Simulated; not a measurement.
# Fe2As2Cr2, PBE: a self-consistent calculation at fixed positions

Program: an electronic-structure code (development build), plane waves with its own PAW datasets. The cell is a known structure type with other elements put in, at an estimated volume. It was generated, and needn't be a real material.

## Input

Lengths are in Å, energies in eV and positions fractional. Keys for the starting density, mixing and convergence are left out.

```yaml
crystal:
  lattice:
    - [3.80958054, 0.0, 0.0]
    - [0.0, 3.80958054, 0.0]
    - [0.0, 0.0, 5.99953558]
  atoms:
    - { symbol: Fe, position: [0.0, 0.0, 0.0], spin: 4, spin_axis: [0.62204, 0.11726, -0.77415] }
    - { symbol: Fe, position: [0.5, 0.5, 0.0], spin: 4, spin_axis: [-0.4008, 0.66741, -0.62763] }
    - { symbol: As, position: [0.5, 0.0, 0.665] }
    - { symbol: As, position: [0.0, 0.5, 0.335] }
    - { symbol: Cr, position: [0.5, 0.0, 0.25], spin: 3, spin_axis: [-0.88584, -0.43895, -0.15038] }
    - { symbol: Cr, position: [0.0, 0.5, 0.75], spin: 3, spin_axis: [0.24464, 0.85182, -0.46319] }
kpoints:
  mp_grid: { grid: [5, 5, 3], shift: [0.0, 0.0, 0.5] }
magnetization:
  noncollinear: true
  spin_orbit: false
scf:
  occupations: { method: gaussian, width: 0.0397 }
hamiltonian:
  pseudopotentials: { kind: paw }
  xc: pbe
basis:
  ecutwfc: 420
```

## Result

- Free energy: -25427.7515 eV per cell, -4237.9586 eV per atom (its zero depends on the PAW datasets)
- Energy extrapolated to zero smearing: -25427.7494 eV per cell
- Valence electrons: 90
- k-points at the start of the run: 27
- Spin: spinor wavefunctions
- Total spin moment of the cell: about (-0.7, 0.0, 1.7) μB

Electrons near each atom are the smooth valence density's integral over a sphere (radii in Å: Fe 1.40, As 1.40, Cr 1.40). The spheres may overlap, only waves up to 11 Å⁻¹ are summed, and the values aren't ionic charges. The spin moments are the program's own, under a smooth weight round each atom that overlaps its neighbours', so an atom can show some of a neighbour's spin and they needn't add up to the total.

| Atom | Electrons | Spin moment (x, y, z), μB |
|---|---|---|
| Fe 1 | 15.95 | 0.55, 0.03, -1.40 |
| Fe 2 | 15.95 | 0.55, 0.04, -1.40 |
| As 3 | 14.14 | 0.01, 0.00, -0.01 |
| As 4 | 14.14 | 0.01, 0.00, -0.01 |
| Cr 5 | 13.56 | -0.83, -0.05, 2.12 |
| Cr 6 | 13.56 | -0.83, -0.05, 2.12 |

Long-wave Fourier components of the smooth valence density, as its integral over the cell times exp(-iG·r), in electrons:

| h k l | d, Å | Re | Im |
|---|---|---|---|
| 0 0 1 | 6.000 | 15.6 | 0.00 |
| 0 1 1 | 3.216 | 0.00 | -1.57 |
| 0 1 -1 | 3.216 | 0.00 | 1.57 |
| 1 0 1 | 3.216 | 0.00 | 1.57 |
| 1 0 -1 | 3.216 | 0.00 | -1.57 |
| 0 0 2 | 3.000 | -5.51 | 0.00 |
| 1 1 0 | 2.694 | -14.5 | 0.00 |
| 1 -1 0 | 2.694 | -14.5 | 0.00 |
| 1 1 1 | 2.457 | 28.8 | 0.00 |
| 1 1 -1 | 2.457 | 28.8 | 0.00 |
| 1 -1 1 | 2.457 | 28.8 | 0.00 |
| 1 -1 -1 | 2.457 | 28.8 | 0.00 |
| 0 1 2 | 2.357 | 0.00 | -14.7 |
| 0 1 -2 | 2.357 | 0.00 | 14.7 |

This state isn't known to be the ground state.
